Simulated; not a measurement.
# Hg2La2Os2Se6, PBEsol: a self-consistent calculation at fixed positions

Program: an electronic-structure code (development build), plane waves with its own PAW datasets. The cell is a known structure type with other elements put in, at an estimated volume. It was generated, and needn't be a real material.

## Input

Lengths are in Å, energies in eV and positions fractional. Keys for the starting density, mixing and convergence are left out.

```yaml
crystal:
  lattice:
    - [4.12095648, 0.0, 0.0]
    - [2.06047774, -7.36489184, 0.0]
    - [0.0, 0.0, -10.68140804]
  atoms:
    - { symbol: Hg, position: [0.45581, 0.08838, 0.75] }
    - { symbol: Hg, position: [0.54419, 0.91162, 0.25] }
    - { symbol: La, position: [0.0, 0.0, 0.0] }
    - { symbol: La, position: [0.0, 0.0, 0.5] }
    - { symbol: Os, position: [0.74254, 0.51492, 0.75] }
    - { symbol: Os, position: [0.25746, 0.48508, 0.25] }
    - { symbol: Se, position: [0.37349, 0.25302, 0.9474] }
    - { symbol: Se, position: [0.62651, 0.74698, 0.4474] }
    - { symbol: Se, position: [0.62651, 0.74698, 0.0526] }
    - { symbol: Se, position: [0.37349, 0.25302, 0.5526] }
    - { symbol: Se, position: [0.06187, 0.87626, 0.75] }
    - { symbol: Se, position: [0.93813, 0.12374, 0.25] }
kpoints:
  mp_grid: { grid: [5, 3, 2], shift: [0.0, 0.0, 0.0] }
magnetization:
  spin_polarized: false
scf:
  occupations: { method: gaussian, width: 0.0237 }
  lower_state_search: "off"
hamiltonian:
  pseudopotentials: { kind: paw }
  xc: pbesol
basis:
  ecutwfc: 420
```

## Result

- Free energy: -94696.4917 eV per cell, -7891.3743 eV per atom (its zero depends on the PAW datasets)
- Energy extrapolated to zero smearing: -94696.4860 eV per cell
- Valence electrons: 190
- k-points at the start of the run: 16
- Spin: not polarised

Electrons near each atom are the smooth valence density's integral over a sphere (radii in Å: Hg 1.40, La 1.40, Os 1.40, Se 1.40). The spheres may overlap, only waves up to 11 Å⁻¹ are summed, and the values aren't ionic charges.

| Atom | Electrons |
|---|---|
| Hg 1 | 18.88 |
| Hg 2 | 18.88 |
| La 3 | 8.38 |
| La 4 | 8.38 |
| Os 5 | 14.08 |
| Os 6 | 14.08 |
| Se 7 | 15.08 |
| Se 8 | 15.08 |
| Se 9 | 15.08 |
| Se 10 | 15.08 |
| Se 11 | 15.13 |
| Se 12 | 15.13 |

Long-wave Fourier components of the smooth valence density, as its integral over the cell times exp(-iG·r), in electrons:

| h k l | d, Å | Re | Im |
|---|---|---|---|
| 0 1 0 | 7.365 | 40.4 | 0.00 |
| 0 1 1 | 6.063 | 14.4 | 0.00 |
| 0 1 -1 | 6.063 | -14.4 | 0.00 |
| 0 0 2 | 5.341 | -28.5 | 0.00 |
| 0 1 2 | 4.324 | -9.36 | 0.00 |
| 0 1 -2 | 4.324 | -9.36 | 0.00 |
| 1 1 0 | 3.969 | -30.1 | 0.00 |
| 1 0 0 | 3.969 | -30.1 | 0.00 |
| 1 1 1 | 3.720 | -6.95 | 0.00 |
| 1 1 -1 | 3.720 | 6.95 | 0.00 |
| 1 0 1 | 3.720 | 6.94 | 0.00 |
| 1 0 -1 | 3.720 | -6.94 | 0.00 |
| 0 2 0 | 3.682 | -3.55 | 0.00 |
| 0 2 1 | 3.481 | 4.37 | 0.00 |

This state isn't known to be the ground state.
